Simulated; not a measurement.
# Na3F3O3Mo, LDA with spin-orbit coupling: a self-consistent calculation at fixed positions

Program: an electronic-structure code (development build), plane waves with its own PAW datasets. The cell matches entry 1532726 of the Crystallography Open Database, at 1.043 times its volume per atom.

## Input

Lengths are in Å, energies in eV and positions fractional. Keys for the starting density, mixing and convergence are left out.

```yaml
crystal:
  lattice:
    - [0.0, -3.259273, 4.688878]
    - [2.753964, -1.743143, -4.688878]
    - [5.920271, 0.0, 0.0]
  atoms:
    - { symbol: Na, position: [0.2275, 0.455, 0.3175] }
    - { symbol: F, position: [0.8246, 0.9566, 0.6908] }
    - { symbol: F, position: [0.3526, 0.1772, 0.6908] }
    - { symbol: F, position: [0.132, 0.4846, 0.6908] }
    - { symbol: O, position: [0.2542, 0.1548, 0.1533] }
    - { symbol: O, position: [0.6919, 0.9461, 0.1533] }
    - { symbol: O, position: [0.9006, 0.5925, 0.1533] }
    - { symbol: Mo, position: [0.0, 0.0, 0.0] }
    - { symbol: Na, position: [0.7349, 0.4698, 0.7953] }
    - { symbol: Na, position: [0.51, 0.02, 0.47] }
kpoints:
  mp_grid: { grid: [4, 5, 4], shift: [0.5, 0.5, 0.5] }
magnetization:
  noncollinear: true
  spin_orbit: true
scf:
  occupations: { method: fermi_dirac, width: 0.0541 }
hamiltonian:
  pseudopotentials: { kind: paw_fr }
  xc: lda
basis:
  ecutwfc: 420
```

## Result

- Free energy: -13299.0904 eV per cell, -1329.9090 eV per atom (its zero depends on the PAW datasets)
- Energy extrapolated to zero smearing: -13299.0904 eV per cell
- Valence electrons: 80
- k-points at the start of the run: 40
- Spin: spinor wavefunctions, with every site's spin moment under 0.01 μB

Electrons near each atom are the smooth valence density's integral over a sphere (radii in Å: Na 1.40, F 0.96, O 0.95, Mo 1.40). The spheres may overlap, only waves up to 11 Å⁻¹ are summed, and the values aren't ionic charges.

| Atom | Electrons |
|---|---|
| Na 1 | 8.36 |
| F 2 | 6.69 |
| F 3 | 6.69 |
| F 4 | 6.69 |
| O 5 | 5.66 |
| O 6 | 5.66 |
| O 7 | 5.66 |
| Mo 8 | 13.80 |
| Na 9 | 8.33 |
| Na 10 | 8.38 |

Long-wave Fourier components of the smooth valence density, as its integral over the cell times exp(-iG·r), in electrons:

| h k l | d, Å | Re | Im |
|---|---|---|---|
| 0 0 1 | 4.917 | 4.23 | 3.50 |
| 1 0 0 | 4.689 | 8.69 | -0.80 |
| 0 1 1 | 4.689 | 8.69 | 0.80 |
| 1 -1 0 | 4.689 | 8.69 | 0.80 |
| 1 0 1 | 4.108 | 8.56 | 8.61 |
| 0 1 0 | 4.108 | 8.56 | -8.61 |
| 1 -1 -1 | 4.108 | 8.56 | -8.61 |
| 0 1 2 | 2.956 | 20.4 | -5.96 |
| 1 0 -1 | 2.956 | 20.4 | 5.96 |
| 1 -1 1 | 2.956 | 20.4 | -5.96 |
| 1 1 1 | 2.855 | 14.9 | -1.95 |
| 1 -2 -1 | 2.855 | 14.9 | -1.95 |
| 2 -1 0 | 2.855 | 14.9 | 1.95 |
| 0 1 -1 | 2.534 | -1.20 | 4.52 |

This state isn't known to be the ground state.
